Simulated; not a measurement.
# KIn3Ga2S8Se, PBE: a self-consistent calculation at fixed positions

Program: an electronic-structure code (development build), plane waves with its own PAW datasets. The cell is a crystal's, with a point defect. It was generated, and needn't be a real material.

## Input

Lengths are in Å, energies in eV and positions fractional. Keys for the starting density, mixing and convergence are left out.

```yaml
crystal:
  lattice:
    - [4.008219, 6.96758, -0.136334]
    - [-4.035137, 6.983121, -0.012949]
    - [-0.099362, -0.069408, 6.494645]
  atoms:
    - { symbol: K, position: [0.000876, 0.017022, 0.499376] }
    - { symbol: In, position: [0.467355, 0.55778, 0.987257] }
    - { symbol: In, position: [0.987596, 0.513495, 0.044076] }
    - { symbol: In, position: [0.514042, 0.992684, 0.985556] }
    - { symbol: Ga, position: [0.663994, 0.680638, 0.603] }
    - { symbol: Ga, position: [0.358549, 0.333435, 0.407893] }
    - { symbol: S, position: [0.659072, 0.683649, 0.192887] }
    - { symbol: S, position: [0.331852, 0.333999, 0.756835] }
    - { symbol: S, position: [0.82019, 0.366538, 0.749344] }
    - { symbol: S, position: [0.855117, 0.810887, 0.756628] }
    - { symbol: S, position: [0.352612, 0.808502, 0.781038] }
    - { symbol: S, position: [0.199946, 0.600408, 0.257622] }
    - { symbol: S, position: [0.612531, 0.206829, 0.239991] }
    - { symbol: S, position: [0.174477, 0.200932, 0.265319] }
    - { symbol: Se, position: [0.562545, 0.998747, 0.493936] }
kpoints:
  mp_grid: { grid: [3, 3, 3], shift: [0.0, 0.0, 0.5] }
magnetization:
  spin_polarized: false
scf:
  occupations: { method: fermi_dirac }
  lower_state_search: "off"
hamiltonian:
  pseudopotentials: { kind: paw }
  xc: pbe
basis:
  ecutwfc: 420
```

## Result

- Free energy: -38586.7470 eV per cell, -2572.4498 eV per atom (its zero depends on the PAW datasets)
- Energy extrapolated to zero smearing: -38586.6519 eV per cell
- Valence electrons: 138
- k-points at the start of the run: 14
- Spin: not polarised

Electrons near each atom are the smooth valence density's integral over a sphere (radii in Å: K 1.40, In 1.40, Ga 1.40, S 1.32, Se 1.40). The spheres may overlap, only waves up to 11 Å⁻¹ are summed, and the values aren't ionic charges.

| Atom | Electrons |
|---|---|
| K 1 | 7.88 |
| In 2 | 11.55 |
| In 3 | 11.38 |
| In 4 | 11.28 |
| Ga 5 | 12.07 |
| Ga 6 | 12.85 |
| S 7 | 5.38 |
| S 8 | 5.25 |
| S 9 | 5.21 |
| S 10 | 5.22 |
| S 11 | 5.47 |
| S 12 | 5.50 |
| S 13 | 5.43 |
| S 14 | 5.28 |
| Se 15 | 15.10 |

Long-wave Fourier components of the smooth valence density, as its integral over the cell times exp(-iG·r), in electrons:

| h k l | d, Å | Re | Im |
|---|---|---|---|
| 0 1 0 | 6.979 | -4.79 | 4.33 |
| 1 1 0 | 6.974 | -31.4 | 6.04 |
| 1 0 0 | 6.953 | -33.4 | 4.36 |
| 0 0 1 | 6.491 | -5.49 | -0.75 |
| 1 0 -1 | 4.835 | 15.6 | -2.92 |
| 1 1 -1 | 4.803 | -9.37 | -11.3 |
| 0 1 1 | 4.791 | -35.6 | 11.0 |
| 0 1 -1 | 4.716 | -7.03 | 4.43 |
| 1 1 1 | 4.702 | 16.9 | -4.76 |
| 1 0 1 | 4.659 | -7.88 | -6.16 |
| 1 2 0 | 4.032 | 7.86 | 3.45 |
| 1 -1 0 | 4.020 | 5.90 | 10.0 |
| 2 1 0 | 4.017 | 26.6 | -15.4 |
| 0 2 0 | 3.490 | 15.7 | -4.73 |

This state isn't known to be the ground state.
